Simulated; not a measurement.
# Cs2SLi6, a composed functional: a self-consistent calculation at fixed positions

Program: an electronic-structure code (development build), plane waves with its own PAW datasets. The cell is a crystal's, with a point defect. It was generated, and needn't be a real material.

## Input

Lengths are in Å, energies in eV and positions fractional. Keys for the starting density, mixing and convergence are left out.

```yaml
crystal:
  lattice:
    - [-0.011693, 4.582489, 4.7941]
    - [4.53985, 0.04672, 4.735687]
    - [4.480267, 4.464494, 0.106302]
  atoms:
    - { symbol: Cs, position: [0.277499, 0.237492, 0.25386] }
    - { symbol: Cs, position: [0.747836, 0.723085, 0.766281] }
    - { symbol: S, position: [0.01503, 0.0095, 0.985588] }
    - { symbol: Li, position: [0.765632, 0.220925, 0.274474] }
    - { symbol: Li, position: [0.227227, 0.759739, 0.261676] }
    - { symbol: Li, position: [0.230118, 0.774717, 0.773688] }
    - { symbol: Li, position: [0.745852, 0.238435, 0.755706] }
    - { symbol: Li, position: [0.217448, 0.253393, 0.752408] }
    - { symbol: Li, position: [0.747191, 0.766423, 0.252824] }
kpoints:
  mp_grid: { grid: [4, 4, 4], shift: [0.0, 0.0, 0.5] }
magnetization:
  spin_polarized: false
scf:
  occupations: { method: fermi_dirac }
  lower_state_search: "off"
hamiltonian:
  pseudopotentials: { kind: paw }
  xc:
    exchange: { pbe: { weight: 1.0, kappa: 1.087, mu: 0.2658 } }
    correlation: { pbe: { weight: 1.0, beta: 0.0642 } }
basis:
  ecutwfc: 420
```

## Result

- Free energy: -13593.5750 eV per cell, -1510.3972 eV per atom (its zero depends on the PAW datasets)
- Energy extrapolated to zero smearing: -13593.5025 eV per cell
- Valence electrons: 42
- k-points at the start of the run: 32
- Spin: not polarised

Electrons near each atom are the smooth valence density's integral over a sphere (radii in Å: Cs 1.40, S 1.32, Li 1.40). The spheres may overlap, only waves up to 11 Å⁻¹ are summed, and the values aren't ionic charges.

| Atom | Electrons |
|---|---|
| Cs 1 | 6.74 |
| Cs 2 | 6.74 |
| S 3 | 5.58 |
| Li 4 | 2.76 |
| Li 5 | 2.82 |
| Li 6 | 3.07 |
| Li 7 | 2.76 |
| Li 8 | 2.95 |
| Li 9 | 2.67 |

Long-wave Fourier components of the smooth valence density, as its integral over the cell times exp(-iG·r), in electrons:

| h k l | d, Å | Re | Im |
|---|---|---|---|
| 1 0 0 | 5.353 | 4.76 | -0.29 |
| 1 1 1 | 5.331 | 6.50 | -0.33 |
| 0 1 0 | 5.264 | 5.35 | -0.35 |
| 0 0 1 | 5.171 | 4.76 | 0.43 |
| 1 1 0 | 4.709 | -1.68 | -0.85 |
| 0 1 1 | 4.515 | -1.51 | -0.42 |
| 1 0 1 | 4.498 | -1.55 | 1.11 |
| 2 1 1 | 3.312 | 6.37 | -2.61 |
| 1 2 1 | 3.277 | 6.30 | 1.00 |
| 1 0 -1 | 3.242 | 6.09 | -1.27 |
| 1 -1 0 | 3.212 | 6.01 | -1.12 |
| 0 1 -1 | 3.196 | 5.75 | 1.32 |
| 1 1 2 | 3.161 | 5.94 | 0.69 |
| 2 2 1 | 2.849 | 0.48 | -0.72 |

This state isn't known to be the ground state.
